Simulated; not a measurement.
# Au2Ag2Te4, a composed functional: a self-consistent calculation at fixed positions

Program: an electronic-structure code (development build), plane waves with its own PAW datasets. The cell matches entry 9003557 of the Crystallography Open Database, at 0.972 times its volume per atom.

## Input

Lengths are in Å, energies in eV and positions fractional. Keys for the starting density, mixing and convergence are left out.

```yaml
crystal:
  lattice:
    - [5.0749032, 0.0, 0.0]
    - [0.0, 4.37665832, 0.0]
    - [0.00514027, 0.0, 7.36574065]
  atoms:
    - { symbol: Au, position: [0.0, 0.0, 0.0] }
    - { symbol: Au, position: [0.0, 0.0, 0.5] }
    - { symbol: Ag, position: [0.5, 0.5, 0.0] }
    - { symbol: Ag, position: [0.5, 0.5, 0.5] }
    - { symbol: Te, position: [0.6277, 0.0, 0.2509] }
    - { symbol: Te, position: [0.3723, 0.0, 0.7491] }
    - { symbol: Te, position: [0.1089, 0.5, 0.2582] }
    - { symbol: Te, position: [0.8911, 0.5, 0.7418] }
kpoints:
  mp_grid: { grid: [4, 4, 3], shift: [0.0, 0.5, 0.5] }
magnetization:
  spin_polarized: false
scf:
  occupations: { method: fermi_dirac, width: 0.0957 }
  lower_state_search: "off"
hamiltonian:
  pseudopotentials: { kind: paw }
  xc: { exchange: r2scan, correlation: pbe }
basis:
  ecutwfc: 500
```

## Result

- Free energy: -69504.7573 eV per cell, -8688.0947 eV per atom (its zero depends on the PAW datasets)
- Energy extrapolated to zero smearing: -69504.7001 eV per cell
- Valence electrons: 140
- k-points at the start of the run: 14
- Spin: not polarised

Electrons near each atom are the smooth valence density's integral over a sphere (radii in Å: Au 1.40, Ag 1.40, Te 1.40). The spheres may overlap, only waves up to 11 Å⁻¹ are summed, and the values aren't ionic charges.

| Atom | Electrons |
|---|---|
| Au 1 | 17.97 |
| Au 2 | 18.02 |
| Ag 3 | 18.14 |
| Ag 4 | 18.20 |
| Te 5 | 14.26 |
| Te 6 | 14.26 |
| Te 7 | 14.22 |
| Te 8 | 14.22 |

Long-wave Fourier components of the smooth valence density, as its integral over the cell times exp(-iG·r), in electrons:

| h k l | d, Å | Re | Im |
|---|---|---|---|
| 0 0 1 | 7.366 | -1.63 | 0.00 |
| 1 0 0 | 5.075 | 1.24 | 0.00 |
| 0 1 0 | 4.377 | -1.13 | 0.00 |
| 1 0 1 | 4.180 | 1.21 | 0.00 |
| 1 0 -1 | 4.178 | -2.88 | 0.00 |
| 0 1 1 | 3.763 | 1.02 | 0.00 |
| 0 1 -1 | 3.763 | 1.02 | 0.00 |
| 0 0 2 | 3.683 | 12.3 | 0.00 |
| 1 1 0 | 3.314 | 22.6 | 0.00 |
| 1 -1 0 | 3.314 | 22.6 | 0.00 |
| 1 1 1 | 3.023 | 26.3 | 0.00 |
| 1 -1 1 | 3.023 | 26.3 | 0.00 |
| 1 1 -1 | 3.022 | -24.6 | 0.00 |
| 1 -1 -1 | 3.022 | -24.6 | 0.00 |

This state isn't known to be the ground state.
